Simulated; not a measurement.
# H2Se2MgC2, a composed functional: a self-consistent calculation at fixed positions

Program: an electronic-structure code (development build), plane waves with its own PAW datasets. The cell is a known structure type with other elements put in, then strained and with its atoms displaced. It was generated, and needn't be a real material.

## Input

Lengths are in Å, energies in eV and positions fractional. Keys for the starting density, mixing and convergence are left out.

```yaml
crystal:
  lattice:
    - [3.135884, -0.006831, -0.009911]
    - [-1.573857, 2.727223, 0.012059]
    - [-0.105348, 0.087192, 33.394284]
  atoms:
    - { symbol: H, position: [0.669448, 0.31817, 0.385674] }
    - { symbol: Se, position: [0.653423, 0.323827, 0.419333] }
    - { symbol: Mg, position: [0.010913, 0.000282, 0.459907] }
    - { symbol: Se, position: [0.350563, 0.670356, 0.499268] }
    - { symbol: H, position: [0.329162, 0.66781, 0.530271] }
    - { symbol: C, position: [0.338714, 0.659372, 0.616888] }
    - { symbol: C, position: [0.657208, 0.327912, 0.617613] }
kpoints:
  mp_grid: { grid: [7, 7, 1], shift: [0.0, 0.0, 0.5] }
magnetization:
  spin_polarized: false
scf:
  occupations: { method: fermi_dirac }
  lower_state_search: "off"
hamiltonian:
  pseudopotentials: { kind: paw }
  xc: { exchange: r2scan, correlation: pbesol }
basis:
  ecutwfc: 500
```

## Result

- Free energy: -13419.1612 eV per cell, -1917.0230 eV per atom (its zero depends on the PAW datasets)
- Energy extrapolated to zero smearing: -13419.1477 eV per cell
- Valence electrons: 52
- k-points at the start of the run: 25
- Spin: not polarised

Electrons near each atom are the smooth valence density's integral over a sphere (radii in Å: H 0.66, Se 1.40, Mg 1.40, C 1.06). The spheres may overlap, only waves up to 11 Å⁻¹ are summed, and the values aren't ionic charges.

| Atom | Electrons |
|---|---|
| H 1 | 1.19 |
| Se 2 | 16.14 |
| Mg 3 | 10.60 |
| Se 4 | 16.23 |
| H 5 | 1.48 |
| C 6 | 3.39 |
| C 7 | 3.38 |

Long-wave Fourier components of the smooth valence density, as its integral over the cell times exp(-iG·r), in electrons:

| h k l | d, Å | Re | Im |
|---|---|---|---|
| 0 0 1 | 33.393 | -47.2 | -5.38 |
| 0 0 2 | 16.697 | 34.5 | 11.1 |
| 0 0 3 | 11.131 | -19.0 | -16.5 |
| 0 0 4 | 8.348 | 6.04 | 20.1 |
| 0 0 5 | 6.679 | 0.91 | -20.0 |
| 0 0 6 | 5.566 | -1.36 | 15.4 |
| 0 0 7 | 4.771 | -2.52 | -7.39 |
| 0 0 8 | 4.174 | 7.53 | -1.48 |
| 0 0 9 | 3.710 | -11.1 | 8.12 |
| 0 0 10 | 3.339 | 12.4 | -10.4 |
| 0 0 11 | 3.036 | -11.7 | 8.11 |
| 0 0 12 | 2.783 | 10.2 | -2.81 |
| 0 1 0 | 2.724 | -5.19 | -0.27 |
| 1 -1 0 | 2.723 | -4.91 | -0.08 |

This state isn't known to be the ground state.
